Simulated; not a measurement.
# KBF6, PBE: a self-consistent calculation at fixed positions

Program: an electronic-structure code (development build), plane waves with its own PAW datasets. The cell is a known structure type with other elements put in, at an estimated volume. It was generated, and needn't be a real material.

## Input

Lengths are in Å, energies in eV and positions fractional. Keys for the starting density, mixing and convergence are left out.

```yaml
crystal:
  lattice:
    - [2.667715, 4.620618, 0.0]
    - [-2.667715, 4.620618, 0.0]
    - [0.0, -3.080412, 4.870055]
  atoms:
    - { symbol: K, position: [0.5, 0.5, 0.5] }
    - { symbol: B, position: [0.0, 0.0, 0.0] }
    - { symbol: F, position: [0.22, 0.63, 0.775] }
    - { symbol: F, position: [0.925, 0.22, 0.775] }
    - { symbol: F, position: [0.63, 0.925, 0.775] }
    - { symbol: F, position: [0.78, 0.37, 0.225] }
    - { symbol: F, position: [0.075, 0.78, 0.225] }
    - { symbol: F, position: [0.37, 0.075, 0.225] }
kpoints:
  mp_grid: { grid: [4, 4, 4], shift: [0.0, 0.0, 0.0] }
magnetization:
  spin_polarized: false
scf:
  occupations: { method: fermi_dirac }
  lower_state_search: "off"
hamiltonian:
  pseudopotentials: { kind: paw }
  xc: pbe
basis:
  ecutwfc: 420
```

## Result

- Free energy: -6536.1221 eV per cell, -817.0153 eV per atom (its zero depends on the PAW datasets)
- Energy extrapolated to zero smearing: -6535.8992 eV per cell
- Valence electrons: 54
- k-points at the start of the run: 14
- Spin: not polarised

Electrons near each atom are the smooth valence density's integral over a sphere (radii in Å: K 1.40, B 1.15, F 0.96). The spheres may overlap, only waves up to 11 Å⁻¹ are summed, and the values aren't ionic charges.

| Atom | Electrons |
|---|---|
| K 1 | 8.07 |
| B 2 | 2.01 |
| F 3 | 6.50 |
| F 4 | 6.50 |
| F 5 | 6.50 |
| F 6 | 6.50 |
| F 7 | 6.50 |
| F 8 | 6.50 |

Long-wave Fourier components of the smooth valence density, as its integral over the cell times exp(-iG·r), in electrons:

| h k l | d, Å | Re | Im |
|---|---|---|---|
| 0 0 1 | 4.870 | 0.84 | 0.00 |
| 0 1 0 | 4.405 | -0.10 | 0.00 |
| 1 0 0 | 4.405 | -0.10 | 0.00 |
| 1 1 -1 | 4.405 | -0.10 | 0.00 |
| 0 1 -1 | 3.905 | 10.7 | 0.00 |
| 1 0 -1 | 3.905 | 10.7 | 0.00 |
| 1 1 0 | 3.905 | 10.7 | 0.00 |
| 0 1 1 | 2.865 | 4.25 | 0.00 |
| 1 0 1 | 2.865 | 4.25 | 0.00 |
| 1 1 -2 | 2.865 | 4.25 | 0.00 |
| 1 -1 0 | 2.668 | -8.81 | 0.00 |
| 2 1 -1 | 2.668 | -8.81 | 0.00 |
| 1 2 -1 | 2.668 | -8.81 | 0.00 |
| 0 1 -2 | 2.470 | -6.54 | 0.00 |

This state isn't known to be the ground state.
